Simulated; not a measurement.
# S2O8Na4, r2SCAN: a self-consistent calculation at fixed positions

Program: an electronic-structure code (development build), plane waves with its own PAW datasets. The cell is a known structure type with other elements put in, at an estimated volume. It was generated, and needn't be a real material.

## Input

Lengths are in Å, energies in eV and positions fractional. Keys for the starting density, mixing and convergence are left out.

```yaml
crystal:
  lattice:
    - [-3.008803, 0.0, 5.013685]
    - [3.008803, 0.0, 5.013685]
    - [3.008803, 6.21099, 0.0]
  atoms:
    - { symbol: S, position: [0.125, 0.125, 0.25] }
    - { symbol: S, position: [0.875, 0.875, 0.75] }
    - { symbol: O, position: [0.3036, 0.1386, 0.1018] }
    - { symbol: O, position: [0.1386, 0.3036, 0.3982] }
    - { symbol: O, position: [0.2596, 0.7982, 0.3982] }
    - { symbol: O, position: [0.7982, 0.2596, 0.1018] }
    - { symbol: O, position: [0.6964, 0.8614, 0.8982] }
    - { symbol: O, position: [0.8614, 0.6964, 0.6018] }
    - { symbol: O, position: [0.7404, 0.2018, 0.6018] }
    - { symbol: O, position: [0.2018, 0.7404, 0.8982] }
    - { symbol: Na, position: [0.441, 0.441, 0.25] }
    - { symbol: Na, position: [0.809, 0.809, 0.25] }
    - { symbol: Na, position: [0.559, 0.559, 0.75] }
    - { symbol: Na, position: [0.191, 0.191, 0.75] }
kpoints:
  mp_grid: { grid: [4, 4, 3], shift: [0.5, 0.5, 0.0] }
magnetization:
  spin_polarized: false
scf:
  occupations: { method: fermi_dirac }
  lower_state_search: "off"
hamiltonian:
  pseudopotentials: { kind: paw }
  xc: r2scan
total_charge: -1
basis:
  ecutwfc: 500
```

## Result

- Free energy: -12310.6404 eV per cell, -879.3315 eV per atom (its zero depends on the PAW datasets)
- Energy extrapolated to zero smearing: -12310.5986 eV per cell
- Valence electrons: 97
- k-points at the start of the run: 16
- Spin: not polarised

Electrons near each atom are the smooth valence density's integral over a sphere (radii in Å: S 1.32, O 0.95, Na 1.40). The spheres may overlap, only waves up to 11 Å⁻¹ are summed, and the values aren't ionic charges.

| Atom | Electrons |
|---|---|
| S 1 | 7.67 |
| S 2 | 7.67 |
| O 3 | 5.77 |
| O 4 | 5.77 |
| O 5 | 5.77 |
| O 6 | 5.77 |
| O 7 | 5.77 |
| O 8 | 5.77 |
| O 9 | 5.77 |
| O 10 | 5.77 |
| Na 11 | 8.40 |
| Na 12 | 8.40 |
| Na 13 | 8.40 |
| Na 14 | 8.40 |

Long-wave Fourier components of the smooth valence density, as its integral over the cell times exp(-iG·r), in electrons:

| h k l | d, Å | Re | Im |
|---|---|---|---|
| 0 1 0 | 4.765 | 2.74 | 0.00 |
| 0 1 1 | 4.765 | -2.74 | 0.00 |
| 1 0 0 | 4.765 | 2.74 | 0.00 |
| 1 0 -1 | 4.765 | 2.74 | 0.00 |
| 1 1 1 | 3.901 | 4.64 | 0.00 |
| 1 1 -1 | 3.901 | -4.64 | 0.00 |
| 0 1 2 | 3.229 | -10.2 | 0.00 |
| 0 1 -1 | 3.229 | 10.2 | 0.00 |
| 1 0 1 | 3.229 | -10.2 | 0.00 |
| 1 0 -2 | 3.229 | -10.2 | 0.00 |
| 0 0 2 | 3.106 | -21.0 | 0.00 |
| 1 2 0 | 2.844 | -26.3 | 0.00 |
| 1 2 1 | 2.844 | -26.3 | 0.00 |
| 2 1 0 | 2.844 | -26.3 | 0.00 |

This state isn't known to be the ground state.
